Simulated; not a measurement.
# LaTl3, a composed functional: a self-consistent calculation at fixed positions

Program: an electronic-structure code (development build), plane waves with its own PAW datasets. The cell is a known structure type with other elements put in, then strained and with its atoms displaced. It was generated, and needn't be a real material.

## Input

Lengths are in Å, energies in eV and positions fractional. Keys for the starting density, mixing and convergence are left out.

```yaml
crystal:
  lattice:
    - [4.781433, -0.040771, 0.04519]
    - [-0.040771, 4.939974, 0.090024]
    - [0.04519, 0.090024, 4.848781]
  atoms:
    - { symbol: La, position: [0.975702, 0.974337, 0.022345] }
    - { symbol: Tl, position: [0.99427, 0.489108, 0.496978] }
    - { symbol: Tl, position: [0.477683, 0.018917, 0.480124] }
    - { symbol: Tl, position: [0.50519, 0.540732, 0.987484] }
kpoints:
  mp_grid: { grid: [3, 2, 3], shift: [0, 0, 0] }
magnetization:
  spin_polarized: false
scf:
  occupations: { method: fermi_dirac }
hamiltonian:
  pseudopotentials: { kind: paw }
  xc: { exchange: pbesol, correlation: pbesol, exx: { coeff: 0.361 } }
basis:
  ecutwfc: 420
```

## Result

The hybrid ran on the mesh above. Its free energy and density were then corrected to a 4×4×4 mesh, by adding the change that a PBEsol run showed between the two meshes.

- Free energy: -40271.3578 eV per cell, -10067.8394 eV per atom (its zero depends on the PAW datasets)
- Valence electrons: 50
- k-points at the start of the run: 10
- Spin: not polarised

Electrons near each atom are the smooth valence density's integral over a sphere (radii in Å: La 1.40, Tl 1.40). The spheres may overlap, only waves up to 11 Å⁻¹ are summed, and the values aren't ionic charges.

| Atom | Electrons |
|---|---|
| La 1 | 8.15 |
| Tl 2 | 11.30 |
| Tl 3 | 11.32 |
| Tl 4 | 11.33 |

Long-wave Fourier components of the smooth valence density, as its integral over the cell times exp(-iG·r), in electrons:

| h k l | d, Å | Re | Im |
|---|---|---|---|
| 0 1 0 | 4.937 | -2.73 | 1.83 |
| 0 0 1 | 4.846 | -2.92 | -1.65 |
| 1 0 0 | 4.780 | -2.87 | 0.37 |
| 0 1 1 | 3.524 | -3.04 | 2.19 |
| 1 -1 0 | 3.464 | -3.04 | -0.06 |
| 1 0 1 | 3.436 | -3.38 | 1.33 |
| 1 1 0 | 3.405 | -3.66 | -1.75 |
| 0 1 -1 | 3.396 | -2.72 | 6.28 |
| 1 0 -1 | 3.371 | -3.28 | 2.21 |
| 1 1 1 | 2.839 | 22.6 | 0.99 |
| 1 -1 -1 | 2.834 | 22.7 | 1.91 |
| 1 -1 1 | 2.802 | 21.7 | 3.71 |
| 1 1 -1 | 2.736 | 21.0 | -0.94 |
| 0 2 0 | 2.468 | 17.8 | -2.37 |

This state isn't known to be the ground state.
